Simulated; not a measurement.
# Y4Ga4Pt4, PBE: a self-consistent calculation at fixed positions

Program: an electronic-structure code (development build), plane waves with its own PAW datasets. The cell is a known structure type with other elements put in, at an estimated volume. It was generated, and needn't be a real material.

## Input

Lengths are in Å, energies in eV and positions fractional. Keys for the starting density, mixing and convergence are left out.

```yaml
crystal:
  lattice:
    - [7.179197, 0.0, 0.0]
    - [0.0, 4.426039, 0.0]
    - [0.0, 0.0, 7.589923]
  atoms:
    - { symbol: "Y", position: [0.0088, 0.25, 0.6911] }
    - { symbol: "Y", position: [0.4912, 0.75, 0.1911] }
    - { symbol: "Y", position: [0.5088, 0.25, 0.8089] }
    - { symbol: "Y", position: [0.9912, 0.75, 0.3089] }
    - { symbol: Ga, position: [0.1704, 0.25, 0.0788] }
    - { symbol: Ga, position: [0.3296, 0.75, 0.5788] }
    - { symbol: Ga, position: [0.6704, 0.25, 0.4212] }
    - { symbol: Ga, position: [0.8296, 0.75, 0.9212] }
    - { symbol: Pt, position: [0.2983, 0.25, 0.4014] }
    - { symbol: Pt, position: [0.2017, 0.75, 0.9014] }
    - { symbol: Pt, position: [0.7983, 0.25, 0.0986] }
    - { symbol: Pt, position: [0.7017, 0.75, 0.5986] }
kpoints:
  mp_grid: { grid: [3, 4, 3], shift: [0.0, 0.0, 0.5] }
magnetization:
  spin_polarized: false
scf:
  occupations: { method: cold, width: 0.0176 }
  lower_state_search: "off"
hamiltonian:
  pseudopotentials: { kind: paw }
  xc: pbe
basis:
  ecutwfc: 420
```

## Result

- Free energy: -80631.9408 eV per cell, -6719.3284 eV per atom (its zero depends on the PAW datasets)
- Energy extrapolated to zero smearing: -80631.9408 eV per cell
- Valence electrons: 168
- k-points at the start of the run: 12
- Spin: not polarised

Electrons near each atom are the smooth valence density's integral over a sphere (radii in Å: Y 1.40, Ga 1.40, Pt 1.40). The spheres may overlap, only waves up to 11 Å⁻¹ are summed, and the values aren't ionic charges.

| Atom | Electrons |
|---|---|
| Y 1 | 8.88 |
| Y 2 | 8.88 |
| Y 3 | 8.88 |
| Y 4 | 8.88 |
| Ga 5 | 12.21 |
| Ga 6 | 12.21 |
| Ga 7 | 12.21 |
| Ga 8 | 12.21 |
| Pt 9 | 17.07 |
| Pt 10 | 17.07 |
| Pt 11 | 17.07 |
| Pt 12 | 17.07 |

Long-wave Fourier components of the smooth valence density, as its integral over the cell times exp(-iG·r), in electrons:

| h k l | d, Å | Re | Im |
|---|---|---|---|
| 1 0 1 | 5.216 | 22.0 | 0.00 |
| 1 0 -1 | 5.216 | 22.0 | 0.00 |
| 0 1 1 | 3.823 | -25.0 | 0.00 |
| 0 1 -1 | 3.823 | 25.0 | 0.00 |
| 0 0 2 | 3.795 | 19.7 | 0.00 |
| 2 0 0 | 3.590 | -38.0 | 0.00 |
| 1 1 1 | 3.375 | 7.97 | 0.00 |
| 1 1 -1 | 3.375 | 7.97 | 0.00 |
| 1 -1 1 | 3.375 | -7.97 | 0.00 |
| 1 -1 -1 | 3.375 | -7.97 | 0.00 |
| 1 0 2 | 3.355 | 14.1 | 0.00 |
| 1 0 -2 | 3.355 | -14.1 | 0.00 |
| 2 0 1 | 3.245 | 2.63 | 0.00 |
| 2 0 -1 | 3.245 | -2.63 | 0.00 |

This state isn't known to be the ground state.
